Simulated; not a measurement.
# Ga10, a composed functional: a self-consistent calculation at fixed positions

Program: an electronic-structure code (development build), plane waves with its own PAW datasets. The cell is a slab in vacuum. It was generated, and needn't be a real material.

## Input

Lengths are in Å, energies in eV and positions fractional. Keys for the starting density, mixing and convergence are left out.

```yaml
crystal:
  lattice:
    - [2.898172, 0.0, 0.0]
    - [1.45338, 4.067484, 0.0]
    - [0.0, 0.0, 23.330874]
  atoms:
    - { symbol: Ga, position: [0.133533, 0.729342, 0.036544] }
    - { symbol: Ga, position: [0.108875, 0.758445, 0.174026] }
    - { symbol: Ga, position: [0.118276, 0.725401, 0.306366] }
    - { symbol: Ga, position: [0.074689, 0.796291, 0.452499] }
    - { symbol: Ga, position: [0.006491, 0.778735, 0.583245] }
    - { symbol: Ga, position: [0.843657, 0.275454, 0.101316] }
    - { symbol: Ga, position: [0.806697, 0.286699, 0.238896] }
    - { symbol: Ga, position: [0.83736, 0.246292, 0.376759] }
    - { symbol: Ga, position: [0.798152, 0.343922, 0.509756] }
    - { symbol: Ga, position: [0.696518, 0.34829, 0.655065] }
kpoints:
  mp_grid: { grid: [7, 5, 1], shift: [0.5, 0.5, 0.0] }
magnetization:
  spin_polarized: false
scf:
  occupations: { method: fermi_dirac, width: 0.0436 }
  lower_state_search: "off"
hamiltonian:
  pseudopotentials: { kind: paw }
  xc: { exchange: r2scan, correlation: pbesol }
basis:
  ecutwfc: 500
```

## Result

- Free energy: -37951.5109 eV per cell, -3795.1511 eV per atom (its zero depends on the PAW datasets)
- Energy extrapolated to zero smearing: -37951.5024 eV per cell
- Valence electrons: 130
- k-points at the start of the run: 18
- Spin: not polarised

Electrons near each atom are the smooth valence density's integral over a sphere (radii in Å: Ga 1.40). The spheres may overlap, only waves up to 11 Å⁻¹ are summed, and the values aren't ionic charges.

| Atom | Electrons |
|---|---|
| Ga 1 | 11.77 |
| Ga 2 | 11.95 |
| Ga 3 | 11.90 |
| Ga 4 | 12.02 |
| Ga 5 | 11.87 |
| Ga 6 | 11.92 |
| Ga 7 | 11.97 |
| Ga 8 | 11.93 |
| Ga 9 | 12.00 |
| Ga 10 | 11.70 |

Long-wave Fourier components of the smooth valence density, as its integral over the cell times exp(-iG·r), in electrons:

| h k l | d, Å | Re | Im |
|---|---|---|---|
| 0 0 1 | 23.331 | -27.5 | -41.9 |
| 0 0 2 | 11.665 | 10.5 | -26.0 |
| 0 0 3 | 7.777 | 2.00 | -1.04 |
| 0 0 4 | 5.833 | -3.78 | -6.68 |
| 0 0 5 | 4.666 | -1.33 | -15.3 |
| 0 1 0 | 4.067 | -13.1 | 3.26 |
| 0 1 1 | 4.007 | 5.59 | 3.90 |
| 0 1 -1 | 4.007 | -0.59 | 5.48 |
| 0 0 6 | 3.889 | 5.50 | -1.46 |
| 0 1 2 | 3.841 | 1.27 | 17.4 |
| 0 1 -2 | 3.841 | 1.56 | 2.44 |
| 0 1 3 | 3.604 | -9.61 | -4.39 |
| 0 1 -3 | 3.604 | 2.38 | 2.55 |
| 0 1 4 | 3.336 | 5.40 | 10.8 |

This state isn't known to be the ground state.
